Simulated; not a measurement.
# SbIBe, PBE: a self-consistent calculation at fixed positions

Program: an electronic-structure code (development build), plane waves with its own PAW datasets. The cell is a known structure type with other elements put in, then strained and with its atoms displaced. It was generated, and needn't be a real material.

## Input

Lengths are in Å, energies in eV and positions fractional. Keys for the starting density, mixing and convergence are left out.

```yaml
crystal:
  lattice:
    - [3.865267, 0.012351, 0.010539]
    - [-1.921937, 3.239188, -0.057508]
    - [0.016574, -0.094866, 5.979254]
  atoms:
    - { symbol: Sb, position: [0.654641, 0.319119, 0.43347] }
    - { symbol: I, position: [0.31553, 0.647088, 0.71985] }
    - { symbol: Be, position: [0.004846, 0.03972, 0.013766] }
kpoints:
  mp_grid: { grid: [5, 6, 3], shift: [0.0, 0.5, 0.0] }
magnetization:
  spin_polarized: false
scf:
  occupations: { method: fermi_dirac, width: 0.0545 }
  lower_state_search: "off"
hamiltonian:
  pseudopotentials: { kind: paw }
  xc: pbe
basis:
  ecutwfc: 420
```

## Result

- Free energy: -14086.2043 eV per cell, -4695.4014 eV per atom (its zero depends on the PAW datasets)
- Energy extrapolated to zero smearing: -14086.1950 eV per cell
- Valence electrons: 34
- k-points at the start of the run: 45
- Spin: not polarised

Electrons near each atom are the smooth valence density's integral over a sphere (radii in Å: Sb 1.40, I 1.40, Be 1.31). The spheres may overlap, only waves up to 11 Å⁻¹ are summed, and the values aren't ionic charges.

| Atom | Electrons |
|---|---|
| Sb 1 | 13.11 |
| I 2 | 15.20 |
| Be 3 | 1.26 |

Long-wave Fourier components of the smooth valence density, as its integral over the cell times exp(-iG·r), in electrons:

| h k l | d, Å | Re | Im |
|---|---|---|---|
| 0 0 1 | 5.977 | -13.0 | 8.90 |
| 1 0 0 | 3.330 | -9.17 | -2.12 |
| 1 -1 0 | 3.311 | -9.64 | 1.42 |
| 0 1 0 | 3.244 | -9.86 | -0.12 |
| 0 0 2 | 2.988 | -3.04 | 2.82 |
| 1 0 -1 | 2.924 | -6.16 | -2.93 |
| 1 -1 1 | 2.923 | -6.10 | 2.32 |
| 1 0 1 | 2.895 | 17.2 | -6.70 |
| 0 1 -1 | 2.890 | 15.5 | 9.87 |
| 1 -1 -1 | 2.871 | 16.5 | 8.09 |
| 0 1 1 | 2.814 | -5.92 | 1.21 |
| 1 -1 2 | 2.242 | 7.81 | -11.0 |
| 1 0 -2 | 2.237 | 6.89 | 11.7 |
| 0 1 -2 | 2.234 | -4.36 | -9.31 |

This state isn't known to be the ground state.
